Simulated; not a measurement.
# Tb3InN, PBE: a self-consistent calculation at fixed positions

Program: an electronic-structure code (development build), plane waves with its own PAW datasets. The cell is strained, with displaced atoms. It was generated, and needn't be a real material.

## Input

Lengths are in Å, energies in eV and positions fractional. Keys for the starting density, mixing and convergence are left out.

```yaml
crystal:
  lattice:
    - [4.778232, -0.026918, -0.010663]
    - [-0.026918, 4.769848, -0.071739]
    - [-0.010663, -0.071739, 4.763809]
  atoms:
    - { symbol: Tb, position: [0.478289, 0.508089, 0.020834] }
    - { symbol: Tb, position: [0.019308, 0.515439, 0.525413] }
    - { symbol: Tb, position: [0.509322, 0.013685, 0.497542] }
    - { symbol: In, position: [0.004578, 0.972102, 0.937188] }
    - { symbol: "N", position: [0.499049, 0.52402, 0.509606] }
kpoints:
  mp_grid: { grid: [4, 4, 4], shift: [0.0, 0.0, 0.5] }
magnetization:
  spin_polarized: false
scf:
  occupations: { method: fermi_dirac }
  lower_state_search: "off"
hamiltonian:
  pseudopotentials: { kind: paw }
  xc: pbe
basis:
  ecutwfc: 420
```

## Result

- Free energy: -35801.9235 eV per cell, -7160.3847 eV per atom (its zero depends on the PAW datasets)
- Energy extrapolated to zero smearing: -35800.8157 eV per cell
- Valence electrons: 75
- k-points at the start of the run: 32
- Spin: not polarised

Electrons near each atom are the smooth valence density's integral over a sphere (radii in Å: Tb 1.40, In 1.40, N 1.02). The spheres may overlap, only waves up to 11 Å⁻¹ are summed, and the values aren't ionic charges.

| Atom | Electrons |
|---|---|
| Tb 1 | 17.01 |
| Tb 2 | 17.05 |
| Tb 3 | 17.01 |
| In 4 | 11.63 |
| N 5 | 4.88 |

Long-wave Fourier components of the smooth valence density, as its integral over the cell times exp(-iG·r), in electrons:

| h k l | d, Å | Re | Im |
|---|---|---|---|
| 1 0 0 | 4.778 | -9.21 | -3.36 |
| 0 1 0 | 4.768 | -9.34 | 3.43 |
| 0 0 1 | 4.762 | -9.98 | 4.46 |
| 0 1 -1 | 3.421 | -0.60 | -1.13 |
| 1 -1 0 | 3.394 | -0.92 | 1.22 |
| 1 0 -1 | 3.381 | -0.80 | -7.95 |
| 1 0 1 | 3.365 | -0.56 | 5.69 |
| 1 1 0 | 3.356 | -0.23 | 6.30 |
| 0 1 1 | 3.320 | -2.08 | 3.65 |
| 1 -1 1 | 2.788 | 36.3 | 0.08 |
| 1 1 -1 | 2.776 | 35.9 | -1.48 |
| 1 -1 -1 | 2.741 | 34.3 | 0.38 |
| 1 1 1 | 2.712 | 34.0 | -1.66 |
| 2 0 0 | 2.389 | 36.6 | -1.10 |

This state isn't known to be the ground state.
